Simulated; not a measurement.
# Se4Si2, PBE: a self-consistent calculation at fixed positions

Program: an electronic-structure code (development build), plane waves with its own PAW datasets. The cell is a known structure type with other elements put in, then strained and with its atoms displaced. It was generated, and needn't be a real material.

## Input

Lengths are in Å, energies in eV and positions fractional. Keys for the starting density, mixing and convergence are left out.

```yaml
crystal:
  lattice:
    - [0.004264, -0.022737, 5.807265]
    - [4.976962, -2.89858, 2.918691]
    - [4.976545, 2.905178, -2.911361]
  atoms:
    - { symbol: Se, position: [0.243075, 0.871377, 0.356541] }
    - { symbol: Se, position: [0.788136, 0.103837, 0.682917] }
    - { symbol: Se, position: [0.298082, 0.343506, 0.868751] }
    - { symbol: Se, position: [0.704627, 0.693103, 0.094804] }
    - { symbol: Si, position: [0.216216, 0.003979, 0.975538] }
    - { symbol: Si, position: [0.759137, 0.965978, 0.015193] }
kpoints:
  mp_grid: { grid: [5, 4, 4], shift: [0.5, 0.5, 0.0] }
magnetization:
  spin_polarized: false
scf:
  occupations: { method: fermi_dirac }
  lower_state_search: "off"
hamiltonian:
  pseudopotentials: { kind: paw }
  xc: pbe
basis:
  ecutwfc: 420
```

## Result

- Free energy: -23148.3961 eV per cell, -3858.0660 eV per atom (its zero depends on the PAW datasets)
- Energy extrapolated to zero smearing: -23148.3961 eV per cell
- Valence electrons: 72
- k-points at the start of the run: 40
- Spin: not polarised

Electrons near each atom are the smooth valence density's integral over a sphere (radii in Å: Se 1.40, Si 1.40). The spheres may overlap, only waves up to 11 Å⁻¹ are summed, and the values aren't ionic charges.

| Atom | Electrons |
|---|---|
| Se 1 | 15.09 |
| Se 2 | 15.40 |
| Se 3 | 15.12 |
| Se 4 | 15.52 |
| Si 5 | 4.03 |
| Si 6 | 4.35 |

Long-wave Fourier components of the smooth valence density, as its integral over the cell times exp(-iG·r), in electrons:

| h k l | d, Å | Re | Im |
|---|---|---|---|
| 1 1 0 | 5.019 | 1.45 | 2.04 |
| 1 0 -1 | 5.013 | -1.75 | 3.40 |
| 0 0 1 | 5.002 | 11.3 | 4.24 |
| 0 1 0 | 4.996 | 12.7 | 3.39 |
| 0 1 1 | 4.977 | 16.3 | 0.29 |
| 1 1 -1 | 4.113 | 1.12 | 0.99 |
| 1 0 0 | 4.081 | -3.29 | -0.26 |
| 1 2 0 | 3.171 | 43.0 | -3.78 |
| 1 0 -2 | 3.170 | -43.0 | 2.09 |
| 1 1 1 | 3.159 | -43.3 | 3.38 |
| 1 -1 -1 | 3.153 | 42.0 | -1.33 |
| 2 1 -1 | 2.904 | 40.2 | -5.54 |
| 0 1 -1 | 2.890 | -37.0 | 0.49 |
| 1 2 1 | 2.883 | 0.24 | -0.62 |

This state isn't known to be the ground state.
